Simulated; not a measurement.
# Pr2Lu2Se6, r2SCAN +U: a self-consistent calculation at fixed positions

Program: an electronic-structure code (development build), plane waves with its own PAW datasets. The cell is strained, with displaced atoms. It was generated, and needn't be a real material.

## Input

Lengths are in Å, energies in eV and positions fractional. Keys for the starting density, mixing and convergence are left out.

```yaml
crystal:
  lattice:
    - [3.96469, -0.005751, 0.042942]
    - [1.991676, -6.405964, 0.030828]
    - [-0.105767, 0.014206, -10.062972]
  atoms:
    - { symbol: Pr, position: [0.739403, 0.507819, 0.753125], spin: 2.0 }
    - { symbol: Pr, position: [0.251885, 0.499003, 0.249349], spin: -2.0 }
    - { symbol: Lu, position: [0.996138, 0.000283, 0.008968], spin: 0.0 }
    - { symbol: Lu, position: [0.993471, 0.004155, 0.502288], spin: 0.0 }
    - { symbol: Se, position: [0.34325, 0.288707, 0.935655], spin: 0.0 }
    - { symbol: Se, position: [0.648572, 0.71453, 0.436125], spin: 0.0 }
    - { symbol: Se, position: [0.648938, 0.713501, 0.058967], spin: 0.0 }
    - { symbol: Se, position: [0.35683, 0.290342, 0.562569], spin: 0.0 }
    - { symbol: Se, position: [0.088225, 0.8272, 0.751686], spin: 0.0 }
    - { symbol: Se, position: [0.889273, 0.166318, 0.247989], spin: 0.0 }
kpoints:
  mp_grid: { grid: [5, 3, 2], shift: [0.5, 0.0, 0.0] }
magnetization:
  spin_polarized: true
scf:
  occupations: { method: gaussian, width: 0.0461 }
hamiltonian:
  pseudopotentials: { kind: paw }
  xc: r2scan
  hubbard:
    projectors: all-electron-ortho-atomic
    sites: [{ species: Pr, l: f, u: 7.79, j: 0.42 }]
basis:
  ecutwfc: 500
```

## Result

- Free energy: -76274.5635 eV per cell, -7627.4563 eV per atom (its zero depends on the PAW datasets)
- Energy extrapolated to zero smearing: -76274.5635 eV per cell
- Valence electrons: 172
- k-points at the start of the run: 16
- Spin: collinear
- Total spin moment of the cell: about 0.0 μB

Electrons near each atom are the smooth valence density's integral over a sphere (radii in Å: Pr 1.40, Lu 1.40, Se 1.40). The spheres may overlap, only waves up to 11 Å⁻¹ are summed, and the values aren't ionic charges. The spin moments are the program's own, from other spheres that don't overlap.

| Atom | Electrons | Spin moment, μB |
|---|---|---|
| Pr 1 | 10.27 | 1.99 |
| Pr 2 | 10.25 | -1.99 |
| Lu 3 | 22.86 | 0.00 |
| Lu 4 | 22.82 | 0.00 |
| Se 5 | 15.17 | -0.01 |
| Se 6 | 15.18 | 0.01 |
| Se 7 | 15.20 | 0.01 |
| Se 8 | 15.19 | -0.01 |
| Se 9 | 15.26 | -0.01 |
| Se 10 | 15.28 | 0.01 |

Long-wave Fourier components of the smooth valence density, as its integral over the cell times exp(-iG·r), in electrons:

| h k l | d, Å | Re | Im |
|---|---|---|---|
| 0 0 1 | 10.061 | 0.72 | -0.62 |
| 0 1 0 | 6.403 | 24.8 | 0.26 |
| 0 1 -1 | 5.409 | 4.22 | 2.38 |
| 0 1 1 | 5.395 | -4.34 | -1.05 |
| 0 0 2 | 5.031 | 35.6 | -1.94 |
| 0 1 -2 | 3.961 | 34.2 | 2.46 |
| 0 1 2 | 3.950 | 32.4 | -3.68 |
| 1 1 0 | 3.790 | 28.8 | 3.00 |
| 1 0 0 | 3.784 | 28.4 | 2.58 |
| 1 1 -1 | 3.572 | 10.2 | 0.90 |
| 1 0 -1 | 3.564 | -14.6 | -0.32 |
| 1 1 1 | 3.522 | -11.5 | -2.53 |
| 1 0 1 | 3.519 | 16.5 | -0.82 |
| 0 0 3 | 3.354 | -0.90 | -1.94 |

This state isn't known to be the ground state. An open f shell has many self-consistent states, and a run often ends in a higher one.
